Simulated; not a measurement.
# NaCl2In, a composed functional: a self-consistent calculation at fixed positions

Program: an electronic-structure code (development build), plane waves with its own PAW datasets. The cell is a known structure type with other elements put in, then strained and with its atoms displaced. It was generated, and needn't be a real material.

## Input

Lengths are in Å, energies in eV and positions fractional. Keys for the starting density, mixing and convergence are left out.

```yaml
crystal:
  lattice:
    - [4.136115, -0.005795, -0.096051]
    - [-2.073076, 3.545388, 0.041637]
    - [-2.238117, 1.170795, 7.0432]
  atoms:
    - { symbol: Na, position: [0.49673, 0.462962, 0.506755] }
    - { symbol: Cl, position: [0.181916, 0.74084, 0.762352] }
    - { symbol: Cl, position: [0.666829, 0.197701, 0.211958] }
    - { symbol: In, position: [0.098535, 0.038843, 0.96316] }
kpoints:
  mp_grid: { grid: [3, 3, 2], shift: [0, 0, 0] }
magnetization:
  spin_polarized: false
scf:
  occupations: { method: fermi_dirac }
hamiltonian:
  pseudopotentials: { kind: paw }
  xc:
    exchange: hjs_pbesol
    correlation: pbesol
    exx: { coeff: 0.344, omega: 0.262 }
basis:
  ecutwfc: 420
```

## Result

The hybrid ran on the mesh above. Its free energy and density were then corrected to a 5×5×3 mesh, by adding the change that a PBEsol run showed between the two meshes.

- Free energy: -9180.2710 eV per cell, -2295.0678 eV per atom (its zero depends on the PAW datasets)
- Valence electrons: 36
- k-points at the start of the run: 10
- Spin: not polarised

Electrons near each atom are the smooth valence density's integral over a sphere (radii in Å: Na 1.40, Cl 1.28, In 1.40). The spheres may overlap, only waves up to 11 Å⁻¹ are summed, and the values aren't ionic charges.

| Atom | Electrons |
|---|---|
| Na 1 | 8.15 |
| Cl 2 | 6.33 |
| Cl 3 | 6.28 |
| In 4 | 11.57 |

Long-wave Fourier components of the smooth valence density, as its integral over the cell times exp(-iG·r), in electrons:

| h k l | d, Å | Re | Im |
|---|---|---|---|
| 0 0 1 | 6.992 | 4.98 | 3.10 |
| 1 -1 -1 | 3.546 | -1.86 | -4.01 |
| 0 0 2 | 3.496 | 6.54 | 1.89 |
| 0 1 0 | 3.495 | 2.68 | -3.42 |
| 1 0 0 | 3.490 | -0.35 | -5.07 |
| 1 0 -1 | 3.420 | 4.96 | -8.97 |
| 0 1 1 | 3.352 | 7.58 | -0.88 |
| 1 -1 0 | 3.344 | 6.75 | -6.65 |
| 1 -1 -2 | 3.009 | 18.3 | -5.60 |
| 0 1 -1 | 2.941 | 19.9 | -0.86 |
| 1 0 1 | 2.891 | 18.9 | 0.73 |
| 1 0 -2 | 2.776 | -4.54 | -7.38 |
| 0 1 2 | 2.701 | -2.00 | -0.31 |
| 1 -1 1 | 2.670 | 0.28 | 0.59 |

This state isn't known to be the ground state.
